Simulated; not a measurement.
# InNSc3, r2SCAN: a self-consistent calculation at fixed positions

Program: an electronic-structure code (development build), plane waves with its own PAW datasets. The cell is strained, with displaced atoms. It was generated, and needn't be a real material.

## Input

Lengths are in Å, energies in eV and positions fractional. Keys for the starting density, mixing and convergence are left out.

```yaml
crystal:
  lattice:
    - [4.345373, -0.015509, 0.011876]
    - [-0.015509, 4.364654, 0.01294]
    - [0.011876, 0.01294, 4.330651]
  atoms:
    - { symbol: In, position: [0.022537, 0.984015, 0.955887] }
    - { symbol: "N", position: [0.496657, 0.488504, 0.476811] }
    - { symbol: Sc, position: [0.494433, 0.518407, 0.016472] }
    - { symbol: Sc, position: [0.992778, 0.498693, 0.476434] }
    - { symbol: Sc, position: [0.498658, 0.977767, 0.525585] }
kpoints:
  mp_grid: { grid: [4, 4, 4], shift: [0.5, 0.0, 0.0] }
magnetization:
  spin_polarized: false
scf:
  occupations: { method: fermi_dirac }
  lower_state_search: "off"
hamiltonian:
  pseudopotentials: { kind: paw }
  xc: r2scan
basis:
  ecutwfc: 500
```

## Result

- Free energy: -12424.0694 eV per cell, -2484.8139 eV per atom (its zero depends on the PAW datasets)
- Energy extrapolated to zero smearing: -12424.0352 eV per cell
- Valence electrons: 51
- k-points at the start of the run: 32
- Spin: not polarised

Electrons near each atom are the smooth valence density's integral over a sphere (radii in Å: In 1.40, N 1.02, Sc 1.40). The spheres may overlap, only waves up to 11 Å⁻¹ are summed, and the values aren't ionic charges.

| Atom | Electrons |
|---|---|
| In 1 | 11.81 |
| N 2 | 5.06 |
| Sc 3 | 9.93 |
| Sc 4 | 9.83 |
| Sc 5 | 9.84 |

Long-wave Fourier components of the smooth valence density, as the integral over the cell of the density times exp(-iG·r), in electrons:

| h k l | d, Å | Re | Im |
|---|---|---|---|
| 0 1 0 | 4.364 | -2.58 | 2.73 |
| 1 0 0 | 4.345 | -2.61 | -1.48 |
| 0 0 1 | 4.330 | -2.69 | 1.35 |
| 1 -1 0 | 3.090 | 4.66 | -0.48 |
| 0 1 1 | 3.083 | 4.33 | 6.21 |
| 1 0 1 | 3.076 | 4.81 | -0.11 |
| 1 1 0 | 3.068 | 4.92 | -1.81 |
| 0 1 -1 | 3.065 | 4.96 | -4.37 |
| 1 0 -1 | 3.059 | 4.14 | -2.77 |
| 1 -1 -1 | 2.516 | 18.4 | -1.62 |
| 1 -1 1 | 2.515 | 19.1 | -0.38 |
| 1 1 1 | 2.513 | 19.1 | 0.78 |
| 1 1 -1 | 2.494 | 18.6 | -0.55 |
| 0 2 0 | 2.182 | 21.1 | 1.69 |

This state isn't known to be the ground state.
